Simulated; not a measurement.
# CsF3Pb, r2SCAN: a self-consistent calculation at fixed positions

Program: an electronic-structure code (development build), plane waves with its own PAW datasets. The cell is strained, with displaced atoms. It was generated, and needn't be a real material.

## Input

Lengths are in Å, energies in eV and positions fractional. Keys for the starting density, mixing and convergence are left out.

```yaml
crystal:
  lattice:
    - [4.794579, -0.01223, -0.010335]
    - [-0.01223, 4.846324, -0.028484]
    - [-0.010335, -0.028484, 4.74528]
  atoms:
    - { symbol: Cs, position: [0.50376, 0.500792, 0.486235] }
    - { symbol: F, position: [0.498192, 0.998515, 0.99495] }
    - { symbol: F, position: [0.01815, 0.50004, 0.009746] }
    - { symbol: F, position: [0.000709, 0.998673, 0.499763] }
    - { symbol: Pb, position: [0.984614, 0.009003, 0.988251] }
kpoints:
  mp_grid: { grid: [4, 4, 4], shift: [0.0, 0.0, 0.0] }
magnetization:
  spin_polarized: false
scf:
  occupations: { method: tetrahedron }
  lower_state_search: "off"
hamiltonian:
  pseudopotentials: { kind: paw }
  xc: r2scan
basis:
  ecutwfc: 500
```

## Result

- Free energy: -20040.7795 eV per cell, -4008.1559 eV per atom (its zero depends on the PAW datasets)
- Valence electrons: 44
- k-points at the start of the run: 36
- Spin: not polarised

Electrons near each atom are the smooth valence density's integral over a sphere (radii in Å: Cs 1.40, F 0.96, Pb 1.40). The spheres may overlap, only waves up to 11 Å⁻¹ are summed, and the values aren't ionic charges.

| Atom | Electrons |
|---|---|
| Cs 1 | 6.67 |
| F 2 | 6.71 |
| F 3 | 6.70 |
| F 4 | 6.71 |
| Pb 5 | 11.84 |

Long-wave Fourier components of the smooth valence density, as the integral over the cell of the density times exp(-iG·r), in electrons:

| h k l | d, Å | Re | Im |
|---|---|---|---|
| 0 1 0 | 4.846 | 11.4 | -0.44 |
| 1 0 0 | 4.795 | 11.3 | 0.28 |
| 0 0 1 | 4.745 | 11.3 | 0.07 |
| 1 -1 0 | 3.417 | 6.18 | 1.79 |
| 0 1 -1 | 3.411 | 6.15 | -1.95 |
| 1 1 0 | 3.400 | 6.22 | 0.81 |
| 1 0 -1 | 3.380 | 6.11 | -0.37 |
| 0 1 1 | 3.370 | 6.10 | 0.99 |
| 1 0 1 | 3.365 | 5.89 | 0.36 |
| 1 -1 1 | 2.780 | -11.6 | 2.19 |
| 1 1 -1 | 2.779 | -11.5 | 0.39 |
| 1 -1 -1 | 2.766 | -11.5 | 1.32 |
| 1 1 1 | 2.749 | -11.4 | 1.25 |
| 0 2 0 | 2.423 | 21.9 | -0.51 |

This state isn't known to be the ground state.
